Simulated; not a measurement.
# Rh3Nb, r2SCAN: a self-consistent calculation at fixed positions

Program: an electronic-structure code (development build), plane waves with its own PAW datasets. The cell is strained, with displaced atoms. It was generated, and needn't be a real material.

## Input

Lengths are in Å, energies in eV and positions fractional. Keys for the starting density, mixing and convergence are left out.

```yaml
crystal:
  lattice:
    - [3.919792, 0.018127, -0.02069]
    - [0.018127, 3.924061, -0.017636]
    - [-0.02069, -0.017636, 3.907703]
  atoms:
    - { symbol: Rh, position: [0.990763, 0.451064, 0.474699] }
    - { symbol: Rh, position: [0.537107, 0.068785, 0.438217] }
    - { symbol: Rh, position: [0.469196, 0.520627, 0.957994] }
    - { symbol: Nb, position: [0.002552, 0.000794, 0.025581] }
kpoints:
  mp_grid: { grid: [5, 5, 5], shift: [0.0, 0.5, 0.0] }
magnetization:
  spin_polarized: false
scf:
  occupations: { method: fermi_dirac }
  lower_state_search: "off"
hamiltonian:
  pseudopotentials: { kind: paw }
  xc: r2scan
basis:
  ecutwfc: 500
```

## Result

- Free energy: -23810.4164 eV per cell, -5952.6041 eV per atom (its zero depends on the PAW datasets)
- Energy extrapolated to zero smearing: -23810.3626 eV per cell
- Valence electrons: 64
- k-points at the start of the run: 63
- Spin: not polarised

Electrons near each atom are the smooth valence density's integral over a sphere (radii in Å: Rh 1.40, Nb 1.40). The spheres may overlap, only waves up to 11 Å⁻¹ are summed, and the values aren't ionic charges.

| Atom | Electrons |
|---|---|
| Rh 1 | 16.62 |
| Rh 2 | 16.66 |
| Rh 3 | 16.45 |
| Nb 4 | 11.50 |

Long-wave Fourier components of the smooth valence density, as the integral over the cell of the density times exp(-iG·r), in electrons:

| h k l | d, Å | Re | Im |
|---|---|---|---|
| 0 1 0 | 3.924 | -4.71 | -7.65 |
| 1 0 0 | 3.920 | -3.68 | 1.09 |
| 0 0 1 | 3.907 | -3.63 | -4.96 |
| 1 1 0 | 2.786 | -1.09 | 3.09 |
| 1 0 -1 | 2.782 | -5.74 | -3.23 |
| 0 1 -1 | 2.781 | -0.09 | 13.6 |
| 1 -1 0 | 2.760 | -3.86 | 3.66 |
| 0 1 1 | 2.756 | -4.90 | 2.52 |
| 1 0 1 | 2.753 | -2.81 | -6.11 |
| 1 1 -1 | 2.283 | 24.2 | -6.26 |
| 1 -1 -1 | 2.256 | 27.3 | -3.47 |
| 1 1 1 | 2.254 | 26.3 | 3.52 |
| 1 -1 1 | 2.253 | 25.4 | 7.23 |
| 0 2 0 | 1.962 | 19.2 | -2.88 |

This state isn't known to be the ground state.
